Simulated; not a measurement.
# GdHg, a composed functional +U: a self-consistent calculation at fixed positions

Program: an electronic-structure code (development build), plane waves with its own PAW datasets. The cell matches entry 1523855 of the Crystallography Open Database, at 0.979 times its volume per atom.

## Input

Lengths are in Å, energies in eV and positions fractional. Keys for the starting density, mixing and convergence are left out.

```yaml
crystal:
  lattice:
    - [3.692238, 0.0, 0.0]
    - [0.0, 3.692238, 0.0]
    - [0.0, 0.0, 3.692238]
  atoms:
    - { symbol: Gd, position: [0.0, 0.0, 0.0] }
    - { symbol: Hg, position: [0.5, 0.5, 0.5] }
kpoints:
  mp_grid: { grid: [5, 5, 5], shift: [0.0, 0.0, 0.0] }
magnetization:
  spin_polarized: false
scf:
  occupations: { method: fermi_dirac }
hamiltonian:
  pseudopotentials: { kind: paw }
  xc: { exchange: r2scan, correlation: pbe }
  hubbard:
    projectors: all-electron-ortho-atomic
    sites: [{ species: Hg, l: d, u_eff: 3.0 }]
basis:
  ecutwfc: 500
```

## Result

- Free energy: -23164.1802 eV per cell, -11582.0901 eV per atom (its zero depends on the PAW datasets)
- Energy extrapolated to zero smearing: -23164.1322 eV per cell
- Valence electrons: 38
- k-points at the start of the run: 63 (the crystal's symmetry wasn't imposed)
- Spin: not polarised

Electrons near each atom are the smooth valence density's integral over a sphere (radii in Å: Gd 1.40, Hg 1.40). The spheres may overlap, only waves up to 11 Å⁻¹ are summed, and the values aren't ionic charges.

| Atom | Electrons |
|---|---|
| Gd 1 | 15.86 |
| Hg 2 | 18.75 |

Eigenvalues of the Hubbard occupation matrices (for one spin):

- Hg 2 5d: 0.99 0.99 0.99 0.99 0.99

Long-wave Fourier components of the smooth valence density, as its integral over the cell times exp(-iG·r), in electrons:

| h k l | d, Å | Re | Im |
|---|---|---|---|
| 0 0 1 | 3.692 | -2.29 | 0.00 |
| 0 1 0 | 3.692 | -2.29 | 0.00 |
| 1 0 0 | 3.692 | -2.29 | 0.00 |
| 0 1 1 | 2.611 | 20.3 | 0.00 |
| 0 1 -1 | 2.611 | 20.3 | 0.00 |
| 1 0 1 | 2.611 | 20.3 | 0.00 |
| 1 0 -1 | 2.611 | 20.3 | 0.00 |
| 1 1 0 | 2.611 | 20.3 | 0.00 |
| 1 -1 0 | 2.611 | 20.3 | 0.00 |
| 1 1 1 | 2.132 | -1.04 | 0.00 |
| 1 1 -1 | 2.132 | -1.04 | 0.00 |
| 1 -1 1 | 2.132 | -1.04 | 0.00 |
| 1 -1 -1 | 2.132 | -1.04 | 0.00 |
| 0 0 2 | 1.846 | 12.6 | 0.00 |

This state isn't known to be the ground state.
